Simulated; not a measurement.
# H6Hg2Ag2, BLYP: a self-consistent calculation at fixed positions

Program: an electronic-structure code (development build), plane waves with its own PAW datasets. The cell is a known structure type with other elements put in, at an estimated volume. It was generated, and needn't be a real material.

## Input

Lengths are in Å, energies in eV and positions fractional. Keys for the starting density, mixing and convergence are left out.

```yaml
crystal:
  lattice:
    - [5.355235, 0.0, 0.0]
    - [-2.677618, 4.637771, 0.0]
    - [0.0, -3.091844, 5.100499]
  atoms:
    - { symbol: H, position: [0.5375, 0.479, 0.7815] }
    - { symbol: H, position: [0.3025, 0.84, 0.7815] }
    - { symbol: H, position: [0.9415, 0.244, 0.7815] }
    - { symbol: H, position: [0.4625, 0.521, 0.2185] }
    - { symbol: H, position: [0.6975, 0.16, 0.2185] }
    - { symbol: H, position: [0.0585, 0.756, 0.2185] }
    - { symbol: Hg, position: [0.3404, 0.6808, 0.0212] }
    - { symbol: Hg, position: [0.6596, 0.3192, 0.9788] }
    - { symbol: Ag, position: [0.1312, 0.2624, 0.3936] }
    - { symbol: Ag, position: [0.8688, 0.7376, 0.6064] }
kpoints:
  mp_grid: { grid: [4, 5, 4], shift: [0.5, 0.0, 0.0] }
magnetization:
  spin_polarized: false
scf:
  occupations: { method: fermi_dirac, width: 0.0264 }
  lower_state_search: "off"
hamiltonian:
  pseudopotentials: { kind: paw }
  xc: blyp
basis:
  ecutwfc: 420
```

## Result

- Free energy: -42981.7901 eV per cell, -4298.1790 eV per atom (its zero depends on the PAW datasets)
- Energy extrapolated to zero smearing: -42981.7898 eV per cell
- Valence electrons: 84
- k-points at the start of the run: 40
- Spin: not polarised

Electrons near each atom are the smooth valence density's integral over a sphere (radii in Å: H 0.66, Hg 1.40, Ag 1.40). The spheres may overlap, only waves up to 11 Å⁻¹ are summed, and the values aren't ionic charges.

| Atom | Electrons |
|---|---|
| H 1 | 0.61 |
| H 2 | 0.61 |
| H 3 | 0.61 |
| H 4 | 0.61 |
| H 5 | 0.61 |
| H 6 | 0.61 |
| Hg 7 | 18.67 |
| Hg 8 | 18.67 |
| Ag 9 | 17.86 |
| Ag 10 | 17.86 |

Long-wave Fourier components of the smooth valence density, as its integral over the cell times exp(-iG·r), in electrons:

| h k l | d, Å | Re | Im |
|---|---|---|---|
| 0 0 1 | 5.101 | 8.56 | 0.00 |
| 0 1 -1 | 4.438 | 3.46 | 0.00 |
| 1 0 0 | 4.438 | 3.46 | 0.00 |
| 1 -1 0 | 4.438 | 3.46 | 0.00 |
| 0 1 0 | 3.966 | -15.6 | 0.00 |
| 1 0 -1 | 3.966 | -15.6 | 0.00 |
| 1 -1 1 | 3.966 | -15.6 | 0.00 |
| 0 1 -2 | 2.951 | -40.2 | 0.00 |
| 1 0 1 | 2.951 | -40.2 | 0.00 |
| 1 -1 -1 | 2.951 | -40.2 | 0.00 |
| 1 1 -1 | 2.678 | 43.9 | 0.00 |
| 1 -2 1 | 2.678 | 43.9 | 0.00 |
| 2 -1 0 | 2.678 | 43.9 | 0.00 |
| 0 1 1 | 2.554 | -18.5 | 0.00 |

This state isn't known to be the ground state.
